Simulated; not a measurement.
# Sb2Mg2Ca, r2SCAN: a self-consistent calculation at fixed positions

Program: an electronic-structure code (development build), plane waves with its own PAW datasets. The cell is a crystal's, with a point defect. It was generated, and needn't be a real material.

## Input

Lengths are in Å, energies in eV and positions fractional. Keys for the starting density, mixing and convergence are left out.

```yaml
crystal:
  lattice:
    - [4.710076, -0.001857, 0.000187]
    - [-2.356646, 4.079543, -0.000491]
    - [0.000305, -0.000746, 7.668041]
  atoms:
    - { symbol: Sb, position: [0.976978, 0.969973, 0.00072] }
    - { symbol: Mg, position: [0.320726, 0.673484, 0.62297] }
    - { symbol: Mg, position: [0.67184, 0.344457, 0.365117] }
    - { symbol: Ca, position: [0.308826, 0.686254, 0.234064] }
    - { symbol: Sb, position: [0.640835, 0.365492, 0.7296] }
kpoints:
  mp_grid: { grid: [5, 5, 3], shift: [0.0, 0.0, 0.5] }
magnetization:
  spin_polarized: false
scf:
  occupations: { method: methfessel_paxton, width: 0.2388 }
  lower_state_search: "off"
hamiltonian:
  pseudopotentials: { kind: paw }
  xc: r2scan
basis:
  ecutwfc: 500
```

## Result

- Free energy: -18671.6613 eV per cell, -3734.3323 eV per atom (its zero depends on the PAW datasets)
- Energy extrapolated to zero smearing: -18671.6630 eV per cell
- Valence electrons: 60
- k-points at the start of the run: 38
- Spin: not polarised

Electrons near each atom are the smooth valence density's integral over a sphere (radii in Å: Sb 1.40, Mg 1.40, Ca 1.40). The spheres may overlap, only waves up to 11 Å⁻¹ are summed, and the values aren't ionic charges.

| Atom | Electrons |
|---|---|
| Sb 1 | 13.02 |
| Mg 2 | 8.92 |
| Mg 3 | 8.95 |
| Ca 4 | 8.50 |
| Sb 5 | 13.12 |

Long-wave Fourier components of the smooth valence density, as the integral over the cell of the density times exp(-iG·r), in electrons:

| h k l | d, Å | Re | Im |
|---|---|---|---|
| 0 0 1 | 7.668 | 0.05 | 4.17 |
| 1 -1 0 | 4.080 | -4.21 | -7.30 |
| 0 1 0 | 4.079 | -7.25 | 0.61 |
| 1 0 0 | 4.077 | -5.71 | 3.58 |
| 0 0 2 | 3.834 | -6.78 | -4.38 |
| 1 -1 1 | 3.602 | 20.6 | 3.77 |
| 1 -1 -1 | 3.602 | 10.5 | -0.98 |
| 0 1 -1 | 3.601 | 12.0 | 6.42 |
| 0 1 1 | 3.601 | 20.0 | -0.77 |
| 1 0 -1 | 3.600 | 19.3 | 4.12 |
| 1 0 1 | 3.600 | 11.5 | -3.44 |
| 1 -1 2 | 2.794 | 23.5 | 6.77 |
| 1 -1 -2 | 2.794 | 3.49 | 2.92 |
| 0 1 -2 | 2.794 | 4.81 | 2.54 |

This state isn't known to be the ground state.
